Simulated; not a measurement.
# O8Mo2Hg2, PBE: a self-consistent calculation at fixed positions

Program: an electronic-structure code (development build), plane waves with its own PAW datasets. The cell is strained, with displaced atoms. It was generated, and needn't be a real material.

## Input

Lengths are in Å, energies in eV and positions fractional. Keys for the starting density, mixing and convergence are left out.

```yaml
crystal:
  lattice:
    - [-0.03506, 6.068357, 0.111216]
    - [5.649944, -3.066842, -0.057639]
    - [1.951964, -0.098915, -4.865868]
  atoms:
    - { symbol: O, position: [0.192106, 0.194319, 0.972195] }
    - { symbol: O, position: [0.996359, 0.808574, 0.528092] }
    - { symbol: O, position: [0.810073, 0.811615, 0.024203] }
    - { symbol: O, position: [0.001825, 0.19976, 0.47016] }
    - { symbol: O, position: [0.476816, 0.225659, 0.538087] }
    - { symbol: O, position: [0.253406, 0.767939, 0.970276] }
    - { symbol: O, position: [0.517482, 0.762792, 0.475877] }
    - { symbol: O, position: [0.753319, 0.236958, 0.028839] }
    - { symbol: Mo, position: [0.183901, 0.99995, 0.755059] }
    - { symbol: Mo, position: [0.819475, 0.997611, 0.252002] }
    - { symbol: Hg, position: [0.503747, 0.503629, 0.002437] }
    - { symbol: Hg, position: [0.998736, 0.505595, 0.502259] }
kpoints:
  mp_grid: { grid: [4, 4, 4], shift: [0.5, 0.5, 0.0] }
magnetization:
  spin_polarized: false
scf:
  occupations: { method: fermi_dirac }
  lower_state_search: "off"
hamiltonian:
  pseudopotentials: { kind: paw }
  xc: pbe
basis:
  ecutwfc: 420
```

## Result

- Free energy: -42075.4974 eV per cell, -3506.2915 eV per atom (its zero depends on the PAW datasets)
- Energy extrapolated to zero smearing: -42075.4974 eV per cell
- Valence electrons: 116
- k-points at the start of the run: 32
- Spin: not polarised

Electrons near each atom are the smooth valence density's integral over a sphere (radii in Å: O 0.95, Mo 1.40, Hg 1.40). The spheres may overlap, only waves up to 11 Å⁻¹ are summed, and the values aren't ionic charges.

| Atom | Electrons |
|---|---|
| O 1 | 5.73 |
| O 2 | 5.77 |
| O 3 | 5.75 |
| O 4 | 5.73 |
| O 5 | 5.66 |
| O 6 | 5.67 |
| O 7 | 5.61 |
| O 8 | 5.63 |
| Mo 9 | 13.85 |
| Mo 10 | 13.63 |
| Hg 11 | 18.65 |
| Hg 12 | 18.62 |

Long-wave Fourier components of the smooth valence density, as its integral over the cell times exp(-iG·r), in electrons:

| h k l | d, Å | Re | Im |
|---|---|---|---|
| 1 0 0 | 5.252 | 13.0 | 0.28 |
| 1 -1 0 | 5.240 | 13.1 | -0.56 |
| 0 1 0 | 5.227 | -1.60 | 0.98 |
| 0 0 1 | 4.863 | 0.27 | 0.53 |
| 0 1 1 | 4.491 | 0.32 | -0.11 |
| 1 -1 -1 | 4.029 | 5.39 | 0.89 |
| 1 0 1 | 3.882 | -5.42 | -0.27 |
| 1 0 -1 | 3.320 | -41.7 | 0.20 |
| 1 -1 1 | 3.230 | 41.1 | -0.35 |
| 1 -2 -1 | 3.076 | -38.0 | -1.12 |
| 0 1 -1 | 3.040 | 0.16 | -0.47 |
| 2 -1 0 | 3.033 | -30.6 | 0.10 |
| 1 1 0 | 3.025 | 9.04 | -0.60 |
| 1 -2 0 | 3.018 | 9.82 | -0.26 |

This state isn't known to be the ground state.
